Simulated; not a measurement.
# TiMnO2, r2SCAN: a self-consistent calculation at fixed positions

Program: an electronic-structure code (development build), plane waves with its own PAW datasets. The cell is a known structure type with other elements put in, at an estimated volume. It was generated, and needn't be a real material.

## Input

Lengths are in Å, energies in eV and positions fractional. Keys for the starting density, mixing and convergence are left out.

```yaml
crystal:
  lattice:
    - [0.79711664, -3.03517995, 0.0]
    - [0.0, 1.62225932, -2.686267]
    - [5.37999504, 3.03517995, 0.0]
  atoms:
    - { symbol: Ti, position: [0.0, 0.0, 0.0] }
    - { symbol: Mn, position: [0.5, 0.5, 0.5] }
    - { symbol: O, position: [0.11111, 0.88889, 0.33333] }
    - { symbol: O, position: [0.88889, 0.11111, 0.66667] }
kpoints:
  mp_grid: { grid: [7, 7, 3], shift: [0.5, 0.5, 0.0] }
magnetization:
  spin_polarized: false
scf:
  occupations: { method: fermi_dirac, width: 0.0194 }
  lower_state_search: "off"
hamiltonian:
  pseudopotentials: { kind: paw }
  xc: r2scan
basis:
  ecutwfc: 500
```

## Result

- Free energy: -7545.5801 eV per cell, -1886.3950 eV per atom (its zero depends on the PAW datasets)
- Energy extrapolated to zero smearing: -7545.5711 eV per cell
- Valence electrons: 39
- k-points at the start of the run: 44
- Spin: not polarised

Electrons near each atom are the smooth valence density's integral over a sphere (radii in Å: Ti 1.40, Mn 1.40, O 0.95). The spheres may overlap, only waves up to 11 Å⁻¹ are summed, and the values aren't ionic charges.

| Atom | Electrons |
|---|---|
| Ti 1 | 11.00 |
| Mn 2 | 14.73 |
| O 3 | 5.73 |
| O 4 | 5.73 |

Long-wave Fourier components of the smooth valence density, as its integral over the cell times exp(-iG·r), in electrons:

| h k l | d, Å | Re | Im |
|---|---|---|---|
| 0 0 1 | 5.905 | -8.73 | 0.00 |
| 0 0 2 | 2.953 | 13.0 | 0.00 |
| 1 0 0 | 2.686 | 3.28 | 0.00 |
| 1 -1 -1 | 2.686 | 3.26 | 0.00 |
| 0 1 0 | 2.686 | 3.28 | 0.00 |
| 1 0 -1 | 2.598 | 17.2 | 0.00 |
| 0 1 1 | 2.598 | 17.2 | 0.00 |
| 1 -1 0 | 2.598 | 17.1 | 0.00 |
| 0 1 -1 | 2.316 | 7.54 | 0.00 |
| 1 0 1 | 2.316 | 7.54 | 0.00 |
| 1 -1 -2 | 2.316 | 7.52 | 0.00 |
| 1 0 -2 | 2.156 | -9.07 | 0.00 |
| 0 1 2 | 2.156 | -9.07 | 0.00 |
| 1 -1 1 | 2.156 | -9.09 | 0.00 |

This state isn't known to be the ground state.
